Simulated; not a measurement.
# STh, revPBE0: a self-consistent calculation at fixed positions

Program: an electronic-structure code (development build), plane waves with its own PAW datasets. The cell is a known structure type with other elements put in, at an estimated volume. It was generated, and needn't be a real material.

## Input

Lengths are in Å, energies in eV and positions fractional. Keys for the starting density, mixing and convergence are left out.

```yaml
crystal:
  lattice:
    - [0.0, 2.902723, 2.902723]
    - [2.902723, 0.0, 2.902723]
    - [2.902723, 2.902723, 0.0]
  atoms:
    - { symbol: S, position: [0.5, 0.5, 0.5] }
    - { symbol: Th, position: [0.0, 0.0, 0.0] }
kpoints:
  mp_grid: { grid: [3, 3, 3], shift: [0, 0, 0] }
magnetization:
  spin_polarized: false
scf:
  occupations: { method: fermi_dirac }
hamiltonian:
  pseudopotentials: { kind: paw }
  xc: revpbe0
basis:
  ecutwfc: 420
```

## Result

The hybrid ran on the mesh above. Its free energy and density were then corrected to a 5×5×5 mesh, by adding the change that a revPBE run showed between the two meshes.

- Free energy: -14150.4581 eV per cell, -7075.2290 eV per atom (its zero depends on the PAW datasets)
- Valence electrons: 18
- k-points at the start of the run: 4
- Spin: not polarised

Electrons near each atom are the smooth valence density's integral over a sphere (radii in Å: S 1.32, Th 1.40). The spheres may overlap, only waves up to 11 Å⁻¹ are summed, and the values aren't ionic charges.

| Atom | Electrons |
|---|---|
| S 1 | 5.54 |
| Th 2 | 8.50 |

Long-wave Fourier components of the smooth valence density, as its integral over the cell times exp(-iG·r), in electrons:

| h k l | d, Å | Re | Im |
|---|---|---|---|
| 0 0 1 | 3.352 | 1.51 | 0.00 |
| 0 1 0 | 3.352 | 1.51 | 0.00 |
| 1 0 0 | 3.352 | 1.51 | 0.00 |
| 1 1 1 | 3.352 | 1.51 | 0.00 |
| 0 1 1 | 2.903 | 5.93 | 0.00 |
| 1 0 1 | 2.903 | 5.93 | 0.00 |
| 1 1 0 | 2.903 | 5.93 | 0.00 |
| 0 1 -1 | 2.053 | 2.08 | 0.00 |
| 1 0 -1 | 2.053 | 2.08 | 0.00 |
| 1 1 2 | 2.053 | 2.08 | 0.00 |
| 1 2 1 | 2.053 | 2.08 | 0.00 |
| 1 -1 0 | 2.053 | 2.08 | 0.00 |
| 2 1 1 | 2.053 | 2.08 | 0.00 |
| 1 1 -1 | 1.750 | 0.09 | 0.00 |

This state isn't known to be the ground state.
